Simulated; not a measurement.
# Ta4Mg4Ba2, PBE0: a self-consistent calculation at fixed positions

Program: an electronic-structure code (development build), plane waves with its own PAW datasets. The cell is a known structure type with other elements put in, at an estimated volume. It was generated, and needn't be a real material.

## Input

Lengths are in Å, energies in eV and positions fractional. Keys for the starting density, mixing and convergence are left out.

```yaml
crystal:
  lattice:
    - [4.546138, 0.0, 0.0]
    - [0.0, 4.546138, 0.0]
    - [0.0, 0.0, 11.010746]
  atoms:
    - { symbol: Ta, position: [0.0, 0.5, 0.867] }
    - { symbol: Ta, position: [0.5, 0.0, 0.133] }
    - { symbol: Mg, position: [0.0, 0.0, 0.0] }
    - { symbol: Mg, position: [0.5, 0.5, 0.0] }
    - { symbol: Mg, position: [0.0, 0.5, 0.631] }
    - { symbol: Mg, position: [0.5, 0.0, 0.369] }
    - { symbol: Ba, position: [0.0, 0.5, 0.253] }
    - { symbol: Ba, position: [0.5, 0.0, 0.747] }
    - { symbol: Ta, position: [0.0, 0.0, 0.5] }
    - { symbol: Ta, position: [0.5, 0.5, 0.5] }
kpoints:
  mp_grid: { grid: [3, 3, 1], shift: [0, 0, 0] }
magnetization:
  spin_polarized: false
scf:
  occupations: { method: gaussian, width: 0.0529 }
hamiltonian:
  pseudopotentials: { kind: paw }
  xc: pbe0
basis:
  ecutwfc: 420
```

## Result

The hybrid ran on the mesh above. Its free energy and density were then corrected to a 4×4×2 mesh, by adding the change that a PBE run showed between the two meshes.

- Free energy: -59309.4913 eV per cell, -5930.9491 eV per atom (its zero depends on the PAW datasets)
- Valence electrons: 112
- k-points at the start of the run: 3
- Spin: not polarised

Electrons near each atom are the smooth valence density's integral over a sphere (radii in Å: Ta 1.40, Mg 1.40, Ba 1.40). The spheres may overlap, only waves up to 11 Å⁻¹ are summed, and the values aren't ionic charges.

| Atom | Electrons |
|---|---|
| Ta 1 | 11.09 |
| Ta 2 | 11.09 |
| Mg 3 | 9.37 |
| Mg 4 | 9.37 |
| Mg 5 | 9.54 |
| Mg 6 | 9.54 |
| Ba 7 | 7.46 |
| Ba 8 | 7.46 |
| Ta 9 | 11.03 |
| Ta 10 | 11.03 |

Long-wave Fourier components of the smooth valence density, as its integral over the cell times exp(-iG·r), in electrons:

| h k l | d, Å | Re | Im |
|---|---|---|---|
| 0 0 1 | 11.011 | -2.24 | 0.00 |
| 0 0 2 | 5.505 | 21.1 | 0.00 |
| 0 1 1 | 4.202 | 0.00 | -14.0 |
| 0 1 -1 | 4.202 | 0.00 | 14.0 |
| 1 0 1 | 4.202 | 0.00 | 14.0 |
| 1 0 -1 | 4.202 | 0.00 | -14.0 |
| 0 0 3 | 3.670 | -0.61 | 0.00 |
| 0 1 2 | 3.506 | 0.00 | -0.30 |
| 0 1 -2 | 3.506 | 0.00 | 0.30 |
| 1 0 2 | 3.506 | 0.00 | 0.30 |
| 1 0 -2 | 3.506 | 0.00 | -0.30 |
| 1 1 0 | 3.215 | -7.76 | 0.00 |
| 1 -1 0 | 3.215 | -7.76 | 0.00 |
| 1 1 1 | 3.086 | 2.25 | 0.00 |

This state isn't known to be the ground state.
